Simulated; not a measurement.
# Pd2Te2, a composed functional: a self-consistent calculation at fixed positions

Program: an electronic-structure code (development build), plane waves with its own PAW datasets. The cell is strained, with displaced atoms. It was generated, and needn't be a real material.

## Input

Lengths are in Å, energies in eV and positions fractional. Keys for the starting density, mixing and convergence are left out.

```yaml
crystal:
  lattice:
    - [2.128502, 3.689441, -0.054154]
    - [-2.044687, 3.64105, 0.038605]
    - [-0.126711, -0.012263, 5.889183]
  atoms:
    - { symbol: Pd, position: [0.994192, 0.015568, 0.991039] }
    - { symbol: Pd, position: [0.033123, 0.987606, 0.500993] }
    - { symbol: Te, position: [0.316701, 0.372316, 0.243268] }
    - { symbol: Te, position: [0.64712, 0.697143, 0.721816] }
kpoints:
  mp_grid: { grid: [5, 5, 3], shift: [0.0, 0.0, 0.0] }
magnetization:
  spin_polarized: false
scf:
  occupations: { method: fermi_dirac }
  lower_state_search: "off"
hamiltonian:
  pseudopotentials: { kind: paw }
  xc: { exchange: { b88: 0.61, slater: 0.39 }, correlation: pbe }
basis:
  ecutwfc: 420
```

## Result

- Free energy: -27648.6804 eV per cell, -6912.1701 eV per atom (its zero depends on the PAW datasets)
- Energy extrapolated to zero smearing: -27648.6397 eV per cell
- Valence electrons: 68
- k-points at the start of the run: 38
- Spin: not polarised

Electrons near each atom are the smooth valence density's integral over a sphere (radii in Å: Pd 1.40, Te 1.40). The spheres may overlap, only waves up to 11 Å⁻¹ are summed, and the values aren't ionic charges.

| Atom | Electrons |
|---|---|
| Pd 1 | 17.22 |
| Pd 2 | 17.34 |
| Te 3 | 14.02 |
| Te 4 | 14.06 |

Long-wave Fourier components of the smooth valence density, as its integral over the cell times exp(-iG·r), in electrons:

| h k l | d, Å | Re | Im |
|---|---|---|---|
| 0 0 1 | 5.885 | -1.83 | 0.80 |
| 1 1 0 | 3.664 | 16.3 | -1.48 |
| 1 0 0 | 3.660 | 15.3 | -3.53 |
| 0 1 0 | 3.589 | 15.2 | 2.18 |
| 1 0 -1 | 3.165 | 17.7 | 2.27 |
| 1 1 -1 | 3.115 | -16.0 | 3.55 |
| 0 1 1 | 3.114 | -15.6 | 0.34 |
| 1 1 1 | 3.106 | 17.6 | 1.66 |
| 1 0 1 | 3.054 | -15.0 | 0.17 |
| 0 1 -1 | 3.016 | 15.6 | -8.12 |
| 0 0 2 | 2.942 | 5.12 | -2.82 |
| 1 0 -2 | 2.340 | 23.6 | -3.08 |
| 0 1 2 | 2.317 | 27.1 | 0.76 |
| 1 1 -2 | 2.298 | 25.5 | -5.22 |

This state isn't known to be the ground state.
